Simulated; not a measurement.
# Mg4In4, PBE: a self-consistent calculation at fixed positions

Program: an electronic-structure code (development build), plane waves with its own PAW datasets. The cell is strained, with displaced atoms. It was generated, and needn't be a real material.

## Input

Lengths are in Å, energies in eV and positions fractional. Keys for the starting density, mixing and convergence are left out.

```yaml
crystal:
  lattice:
    - [4.631631, 0.025841, 0.017047]
    - [0.042189, 4.550523, 4.398664]
    - [-0.009494, -4.544473, 4.392355]
  atoms:
    - { symbol: Mg, position: [0.004156, 0.480242, 0.997462] }
    - { symbol: Mg, position: [0.985406, 0.968524, 0.522922] }
    - { symbol: Mg, position: [0.468314, 0.223635, 0.218424] }
    - { symbol: Mg, position: [0.508186, 0.731548, 0.763069] }
    - { symbol: In, position: [0.009064, 0.016402, 0.02029] }
    - { symbol: In, position: [0.015819, 0.494638, 0.518556] }
    - { symbol: In, position: [0.537146, 0.734369, 0.264787] }
    - { symbol: In, position: [0.486609, 0.276689, 0.766474] }
kpoints:
  mp_grid: { grid: [4, 3, 3], shift: [0.5, 0.0, 0.0] }
magnetization:
  spin_polarized: false
scf:
  occupations: { method: fermi_dirac, width: 0.0135 }
  lower_state_search: "off"
hamiltonian:
  pseudopotentials: { kind: paw }
  xc: pbe
basis:
  ecutwfc: 420
```

## Result

- Free energy: -30086.8041 eV per cell, -3760.8505 eV per atom (its zero depends on the PAW datasets)
- Energy extrapolated to zero smearing: -30086.8025 eV per cell
- Valence electrons: 92
- k-points at the start of the run: 18
- Spin: not polarised

Electrons near each atom are the smooth valence density's integral over a sphere (radii in Å: Mg 1.40, In 1.40). The spheres may overlap, only waves up to 11 Å⁻¹ are summed, and the values aren't ionic charges.

| Atom | Electrons |
|---|---|
| Mg 1 | 8.91 |
| Mg 2 | 8.82 |
| Mg 3 | 8.89 |
| Mg 4 | 8.87 |
| In 5 | 11.49 |
| In 6 | 11.49 |
| In 7 | 11.47 |
| In 8 | 11.50 |

Long-wave Fourier components of the smooth valence density, as the integral over the cell of the density times exp(-iG·r), in electrons:

| h k l | d, Å | Re | Im |
|---|---|---|---|
| 0 1 0 | 6.325 | -2.72 | -0.72 |
| 0 0 1 | 6.316 | 2.73 | 1.45 |
| 1 0 0 | 4.631 | 0.38 | -0.77 |
| 0 1 -1 | 4.547 | 0.45 | -1.85 |
| 0 1 1 | 4.395 | 6.51 | -10.5 |
| 1 1 0 | 3.760 | -3.12 | 0.17 |
| 1 0 -1 | 3.739 | -2.95 | -1.73 |
| 1 0 1 | 3.731 | -1.27 | -0.42 |
| 1 -1 0 | 3.713 | 6.79 | 1.62 |
| 1 1 -1 | 3.263 | 4.12 | -6.02 |
| 1 -1 1 | 3.227 | 2.75 | -1.88 |
| 1 1 1 | 3.200 | -1.13 | 1.46 |
| 1 -1 -1 | 3.176 | 0.59 | -0.54 |
| 0 2 0 | 3.162 | 0.20 | 0.53 |

This state isn't known to be the ground state.
